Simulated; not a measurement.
# Si4Nb4Ir4, a composed functional: a self-consistent calculation at fixed positions

Program: an electronic-structure code (development build), plane waves with its own PAW datasets. The cell is strained, with displaced atoms. It was generated, and needn't be a real material.

## Input

Lengths are in Å, energies in eV and positions fractional. Keys for the starting density, mixing and convergence are left out.

```yaml
crystal:
  lattice:
    - [6.464723, 0.033526, 0.0009]
    - [0.01984, 3.867553, -0.001458]
    - [0.001022, -0.002797, 7.27032]
  atoms:
    - { symbol: Si, position: [0.743481, 0.310504, 0.385251] }
    - { symbol: Si, position: [0.790775, 0.757976, 0.908131] }
    - { symbol: Si, position: [0.24062, 0.220112, 0.125115] }
    - { symbol: Si, position: [0.273888, 0.769057, 0.631651] }
    - { symbol: Nb, position: [0.012197, 0.26441, 0.667851] }
    - { symbol: Nb, position: [0.529905, 0.758997, 0.157873] }
    - { symbol: Nb, position: [0.474459, 0.205299, 0.841887] }
    - { symbol: Nb, position: [0.036389, 0.782592, 0.357521] }
    - { symbol: Ir, position: [0.346641, 0.301956, 0.443953] }
    - { symbol: Ir, position: [0.143079, 0.735967, 0.922895] }
    - { symbol: Ir, position: [0.861287, 0.233346, 0.068373] }
    - { symbol: Ir, position: [0.632079, 0.727683, 0.57054] }
kpoints:
  mp_grid: { grid: [3, 5, 3], shift: [0.5, 0.0, 0.0] }
magnetization:
  spin_polarized: false
scf:
  occupations: { method: fermi_dirac }
  lower_state_search: "off"
hamiltonian:
  pseudopotentials: { kind: paw }
  xc: { exchange: { pbe: 0.62, slater: 0.38 }, correlation: vwn5 }
basis:
  ecutwfc: 420
```

## Result

- Free energy: -68255.0545 eV per cell, -5687.9212 eV per atom (its zero depends on the PAW datasets)
- Energy extrapolated to zero smearing: -68254.9642 eV per cell
- Valence electrons: 136
- k-points at the start of the run: 23
- Spin: not polarised

Electrons near each atom are the smooth valence density's integral over a sphere (radii in Å: Si 1.40, Nb 1.40, Ir 1.40). The spheres may overlap, only waves up to 11 Å⁻¹ are summed, and the values aren't ionic charges.

| Atom | Electrons |
|---|---|
| Si 1 | 4.09 |
| Si 2 | 4.42 |
| Si 3 | 4.04 |
| Si 4 | 4.61 |
| Nb 5 | 11.45 |
| Nb 6 | 11.40 |
| Nb 7 | 11.40 |
| Nb 8 | 11.41 |
| Ir 9 | 16.38 |
| Ir 10 | 16.47 |
| Ir 11 | 16.42 |
| Ir 12 | 16.31 |

Long-wave Fourier components of the smooth valence density, as the integral over the cell of the density times exp(-iG·r), in electrons:

| h k l | d, Å | Re | Im |
|---|---|---|---|
| 0 0 1 | 7.270 | -0.68 | 2.82 |
| 1 0 0 | 6.465 | 0.69 | -4.65 |
| 1 0 1 | 4.832 | 13.9 | 3.58 |
| 1 0 -1 | 4.830 | 7.27 | 3.41 |
| 0 1 0 | 3.867 | -1.57 | 0.94 |
| 0 0 2 | 3.635 | 19.0 | 0.05 |
| 0 1 -1 | 3.416 | 3.34 | -0.41 |
| 0 1 1 | 3.413 | 9.48 | -1.28 |
| 1 1 0 | 3.334 | 0.35 | -0.16 |
| 1 -1 0 | 3.304 | 2.69 | 3.95 |
| 2 0 0 | 3.232 | 13.5 | -4.52 |
| 1 0 2 | 3.169 | 22.7 | 3.28 |
| 1 0 -2 | 3.168 | -23.2 | -2.60 |
| 1 1 -1 | 3.031 | 18.3 | 5.06 |

This state isn't known to be the ground state.
